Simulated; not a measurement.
# In2Co3S2, r2SCAN: a self-consistent calculation at fixed positions

Program: an electronic-structure code (development build), plane waves with its own PAW datasets. The cell matches entry 7221270 of the Crystallography Open Database, at 0.987 times its volume per atom.

## Input

Lengths are in Å, energies in eV and positions fractional. Keys for the starting density, mixing and convergence are left out.

```yaml
crystal:
  lattice:
    - [5.46911914, 0.0, 0.0]
    - [2.90709305, 4.63250749, 0.0]
    - [2.90709305, 1.60778024, 4.34455012]
  atoms:
    - { symbol: In, position: [0.0, 0.0, 0.0] }
    - { symbol: Co, position: [0.5, 0.0, 0.0] }
    - { symbol: Co, position: [0.0, 0.5, 0.0] }
    - { symbol: Co, position: [0.0, 0.0, 0.5] }
    - { symbol: S, position: [0.279, 0.279, 0.279] }
    - { symbol: S, position: [0.721, 0.721, 0.721] }
    - { symbol: In, position: [0.5, 0.5, 0.5] }
kpoints:
  mp_grid: { grid: [4, 4, 4], shift: [0.5, 0.5, 0.5] }
magnetization:
  spin_polarized: true
scf:
  occupations: { method: fermi_dirac, width: 0.0175 }
hamiltonian:
  pseudopotentials: { kind: paw }
  xc: r2scan
basis:
  ecutwfc: 500
```

## Result

- Free energy: -28432.2399 eV per cell, -4061.7486 eV per atom (its zero depends on the PAW datasets)
- Energy extrapolated to zero smearing: -28432.2399 eV per cell
- Valence electrons: 89
- k-points at the start of the run: 10
- Spin: collinear
- Total spin moment of the cell: about 3.1 μB

Electrons near each atom are the smooth valence density's integral over a sphere (radii in Å: In 1.40, Co 1.39, S 1.32). The spheres may overlap, only waves up to 11 Å⁻¹ are summed, and the values aren't ionic charges. The spin moments are the program's own, from other spheres that don't overlap.

| Atom | Electrons | Spin moment, μB |
|---|---|---|
| In 1 | 11.44 | -0.04 |
| Co 2 | 17.17 | 1.17 |
| Co 3 | 17.17 | 1.17 |
| Co 4 | 17.17 | 1.17 |
| S 5 | 5.66 | -0.03 |
| S 6 | 5.66 | -0.03 |
| In 7 | 11.61 | -0.05 |

Long-wave Fourier components of the smooth valence density, as its integral over the cell times exp(-iG·r), in electrons:

| h k l | d, Å | Re | Im |
|---|---|---|---|
| 1 1 1 | 4.535 | -39.9 | 0.00 |
| 0 1 0 | 4.345 | 13.1 | 0.00 |
| 1 0 0 | 4.345 | 13.1 | 0.00 |
| 0 0 1 | 4.345 | 13.1 | 0.00 |
| 1 0 1 | 3.802 | -2.65 | 0.00 |
| 0 1 1 | 3.802 | -2.65 | 0.00 |
| 1 1 0 | 3.802 | -2.65 | 0.00 |
| 2 1 1 | 2.732 | 5.10 | 0.00 |
| 1 1 2 | 2.732 | 5.10 | 0.00 |
| 1 2 1 | 2.732 | 5.10 | 0.00 |
| 0 1 -1 | 2.647 | 5.66 | 0.00 |
| 1 -1 0 | 2.647 | 5.66 | 0.00 |
| 1 0 -1 | 2.647 | 5.66 | 0.00 |
| 2 1 2 | 2.340 | 8.36 | 0.00 |

This state isn't known to be the ground state.
